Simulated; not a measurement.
# Cu2Mn2S4, LDA: a self-consistent calculation at fixed positions

Program: an electronic-structure code (development build), plane waves with its own PAW datasets. The cell is a known structure type with other elements put in, at an estimated volume. It was generated, and needn't be a real material.

## Input

Lengths are in Å, energies in eV and positions fractional. Keys for the starting density, mixing and convergence are left out.

```yaml
crystal:
  lattice:
    - [0.0, 5.3118563, 0.0]
    - [5.3118563, 0.0, 0.0]
    - [2.65592815, 2.65592815, -5.20232894]
  symmetry: { detect: false, time_reversal: true }
  atoms:
    - { symbol: Cu, position: [0.0, 0.0, 0.0], spin: 1.0 }
    - { symbol: Cu, position: [0.75, 0.25, 0.5], spin: 1.0 }
    - { symbol: Mn, position: [0.5, 0.5, 0.0], spin: 4.5 }
    - { symbol: Mn, position: [0.25, 0.75, 0.5], spin: 4.5 }
    - { symbol: S, position: [0.375, 0.37885, 0.75] }
    - { symbol: S, position: [0.62115, 0.125, 0.25] }
    - { symbol: S, position: [0.875, 0.87115, 0.75] }
    - { symbol: S, position: [0.12885, 0.625, 0.25] }
kpoints:
  mp_grid: { grid: [4, 4, 4], shift: [0.0, 0.0, 0.0] }
magnetization:
  spin_polarized: true
  magnetic_field: -95.46
scf:
  occupations: { method: fermi_dirac }
  lower_state_search: standard
hamiltonian:
  pseudopotentials: { kind: paw }
  xc: lda
basis:
  ecutwfc: 420
```

## Result

- Free energy: -24274.7759 eV per cell, -3034.3470 eV per atom (its zero depends on the PAW datasets)
- Energy extrapolated to zero smearing: -24274.6668 eV per cell
- Valence electrons: 92
- k-points at the start of the run: 36
- Spin: collinear
- Total spin moment of the cell: about -0.1 μB

Electrons near each atom are the smooth valence density's integral over a sphere (radii in Å: Cu 1.40, Mn 1.40, S 1.32). The spheres may overlap, only waves up to 11 Å⁻¹ are summed, and the values aren't ionic charges. The spin moments are the program's own, from other spheres that don't overlap.

| Atom | Electrons | Spin moment, μB |
|---|---|---|
| Cu 1 | 18.78 | 0.01 |
| Cu 2 | 18.77 | -0.02 |
| Mn 3 | 14.64 | -2.93 |
| Mn 4 | 14.64 | 2.90 |
| S 5 | 5.47 | 0.00 |
| S 6 | 5.47 | 0.00 |
| S 7 | 5.47 | 0.00 |
| S 8 | 5.47 | 0.00 |

Long-wave Fourier components of the smooth valence density, as its integral over the cell times exp(-iG·r), in electrons:

| h k l | d, Å | Re | Im |
|---|---|---|---|
| 0 1 0 | 4.731 | 4.05 | -4.05 |
| 0 1 1 | 4.731 | 4.05 | 4.05 |
| 1 0 0 | 4.731 | 4.05 | 4.05 |
| 1 0 1 | 4.731 | 4.05 | -4.05 |
| 1 1 0 | 3.045 | 50.1 | 10.7 |
| 1 1 2 | 3.045 | 50.1 | -10.7 |
| 1 -1 1 | 3.045 | 50.1 | 10.7 |
| 1 -1 -1 | 3.045 | 50.1 | -10.7 |
| 0 1 2 | 2.904 | 4.27 | -4.27 |
| 0 1 -1 | 2.904 | 4.27 | 4.27 |
| 1 0 2 | 2.904 | 4.27 | 4.27 |
| 1 0 -1 | 2.904 | 4.27 | -4.27 |
| 0 2 1 | 2.656 | 38.3 | 0.00 |
| 2 0 1 | 2.656 | 38.3 | 0.00 |

This state isn't known to be the ground state.
